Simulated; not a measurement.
# O7SrNb2Hf2, a composed functional: a self-consistent calculation at fixed positions

Program: an electronic-structure code (development build), plane waves with its own PAW datasets. The cell is a known structure type with other elements put in, at an estimated volume. It was generated, and needn't be a real material.

## Input

Lengths are in Å, energies in eV and positions fractional. Keys for the starting density, mixing and convergence are left out.

```yaml
crystal:
  lattice:
    - [-2.90444536, 2.90828747, 0.0]
    - [2.90444536, 0.0, 9.35160927]
    - [2.90444536, 2.90828747, 0.0]
  atoms:
    - { symbol: O, position: [0.2855, 0.571, 0.7145] }
    - { symbol: O, position: [0.7145, 0.429, 0.2855] }
    - { symbol: Sr, position: [0.0, 0.0, 0.0] }
    - { symbol: O, position: [0.5, 0.0, 0.5] }
    - { symbol: Nb, position: [0.38456, 0.76912, 0.61544] }
    - { symbol: Nb, position: [0.61544, 0.23088, 0.38456] }
    - { symbol: Hf, position: [0.25, 0.5, 0.25] }
    - { symbol: Hf, position: [0.75, 0.5, 0.75] }
    - { symbol: O, position: [0.1073, 0.2146, 0.3927] }
    - { symbol: O, position: [0.3927, 0.7854, 0.1073] }
    - { symbol: O, position: [0.8927, 0.7854, 0.6073] }
    - { symbol: O, position: [0.6073, 0.2146, 0.8927] }
kpoints:
  mp_grid: { grid: [5, 2, 5], shift: [0.5, 0.5, 0.5] }
magnetization:
  spin_polarized: false
scf:
  occupations: { method: fermi_dirac, width: 0.1019 }
  lower_state_search: "off"
hamiltonian:
  pseudopotentials: { kind: paw }
  xc: { exchange: { slater: 0.37, rpbe: 0.63 }, correlation: pbe }
basis:
  ecutwfc: 420
```

## Result

- Free energy: -47645.1238 eV per cell, -3970.4270 eV per atom (its zero depends on the PAW datasets)
- Energy extrapolated to zero smearing: -47645.0304 eV per cell
- Valence electrons: 130
- k-points at the start of the run: 15
- Spin: not polarised

Electrons near each atom are the smooth valence density's integral over a sphere (radii in Å: O 0.95, Sr 1.40, Nb 1.40, Hf 1.40). The spheres may overlap, only waves up to 11 Å⁻¹ are summed, and the values aren't ionic charges.

| Atom | Electrons |
|---|---|
| O 1 | 5.95 |
| O 2 | 5.95 |
| Sr 3 | 7.96 |
| O 4 | 5.63 |
| Nb 5 | 12.03 |
| Nb 6 | 12.03 |
| Hf 7 | 24.44 |
| Hf 8 | 24.44 |
| O 9 | 5.67 |
| O 10 | 5.67 |
| O 11 | 5.67 |
| O 12 | 5.67 |

Long-wave Fourier components of the smooth valence density, as its integral over the cell times exp(-iG·r), in electrons:

| h k l | d, Å | Re | Im |
|---|---|---|---|
| 0 1 0 | 9.352 | -37.0 | 0.00 |
| 0 2 0 | 4.676 | 24.0 | 0.00 |
| 0 0 1 | 4.014 | -14.2 | 0.00 |
| 0 1 1 | 4.014 | -14.2 | 0.00 |
| 1 0 0 | 4.014 | -14.2 | 0.00 |
| 1 -1 0 | 4.014 | -14.2 | 0.00 |
| 0 1 -1 | 3.432 | 14.9 | 0.00 |
| 0 2 1 | 3.432 | 14.9 | 0.00 |
| 1 1 0 | 3.432 | 14.9 | 0.00 |
| 1 -2 0 | 3.432 | 14.9 | 0.00 |
| 0 3 0 | 3.117 | -44.7 | 0.00 |
| 1 0 1 | 2.908 | -21.1 | 0.00 |
| 1 -1 -1 | 2.904 | -21.0 | 0.00 |
| 1 1 1 | 2.777 | 31.6 | 0.00 |

This state isn't known to be the ground state.
